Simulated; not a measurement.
# Be6As4, r2SCAN0: a self-consistent calculation at fixed positions

Program: an electronic-structure code (development build), plane waves with its own PAW datasets. The cell is a known structure type with other elements put in, then strained and with its atoms displaced. It was generated, and needn't be a real material.

## Input

Lengths are in Å, energies in eV and positions fractional. Keys for the starting density, mixing and convergence are left out.

```yaml
crystal:
  lattice:
    - [5.562778, -0.097645, 0.024941]
    - [-0.097645, 5.396588, -0.014304]
    - [0.024941, -0.014304, 5.602546]
  atoms:
    - { symbol: Be, position: [0.999854, 0.497323, 0.519917] }
    - { symbol: Be, position: [0.993033, 0.483429, 0.99468] }
    - { symbol: Be, position: [0.495679, 0.001448, 0.48548] }
    - { symbol: Be, position: [0.988507, 0.002878, 0.50757] }
    - { symbol: Be, position: [0.495594, 0.013347, 0.989087] }
    - { symbol: Be, position: [0.517881, 0.496135, 0.999522] }
    - { symbol: As, position: [0.240107, 0.264639, 0.25404] }
    - { symbol: As, position: [0.248579, 0.758088, 0.748594] }
    - { symbol: As, position: [0.744208, 0.741743, 0.257895] }
    - { symbol: As, position: [0.743662, 0.245702, 0.743529] }
kpoints:
  mp_grid: { grid: [2, 3, 2], shift: [0, 0, 0] }
magnetization:
  spin_polarized: false
scf:
  occupations: { method: fermi_dirac }
hamiltonian:
  pseudopotentials: { kind: paw }
  xc: r2scan0
basis:
  ecutwfc: 500
```

## Result

The hybrid ran on the mesh above. Its free energy and density were then corrected to a 3×4×3 mesh, by adding the change that an r2SCAN run showed between the two meshes.

- Free energy: -20013.9587 eV per cell, -2001.3959 eV per atom (its zero depends on the PAW datasets)
- Valence electrons: 72
- k-points at the start of the run: 8
- Spin: not polarised

Electrons near each atom are the smooth valence density's integral over a sphere (radii in Å: Be 1.31, As 1.40). The spheres may overlap, only waves up to 11 Å⁻¹ are summed, and the values aren't ionic charges.

| Atom | Electrons |
|---|---|
| Be 1 | 1.73 |
| Be 2 | 1.64 |
| Be 3 | 1.66 |
| Be 4 | 1.69 |
| Be 5 | 1.65 |
| Be 6 | 1.67 |
| As 7 | 14.27 |
| As 8 | 14.29 |
| As 9 | 14.26 |
| As 10 | 14.40 |

Long-wave Fourier components of the smooth valence density, as its integral over the cell times exp(-iG·r), in electrons:

| h k l | d, Å | Re | Im |
|---|---|---|---|
| 0 0 1 | 5.602 | -1.64 | 0.20 |
| 1 0 0 | 5.560 | -0.04 | 0.19 |
| 0 1 0 | 5.394 | -0.86 | -0.23 |
| 1 0 1 | 3.964 | -1.43 | -1.05 |
| 1 -1 0 | 3.942 | -1.59 | 0.69 |
| 1 0 -1 | 3.929 | -1.43 | -0.09 |
| 0 1 -1 | 3.895 | -1.42 | -2.57 |
| 0 1 1 | 3.876 | -1.33 | 2.41 |
| 1 1 0 | 3.804 | -1.33 | -0.53 |
| 1 -1 1 | 3.239 | 2.00 | -42.6 |
| 1 -1 -1 | 3.209 | -2.49 | 42.0 |
| 1 1 1 | 3.151 | -0.60 | 41.5 |
| 1 1 -1 | 3.144 | 1.13 | -41.5 |
| 0 0 2 | 2.801 | -36.3 | 0.49 |

This state isn't known to be the ground state.
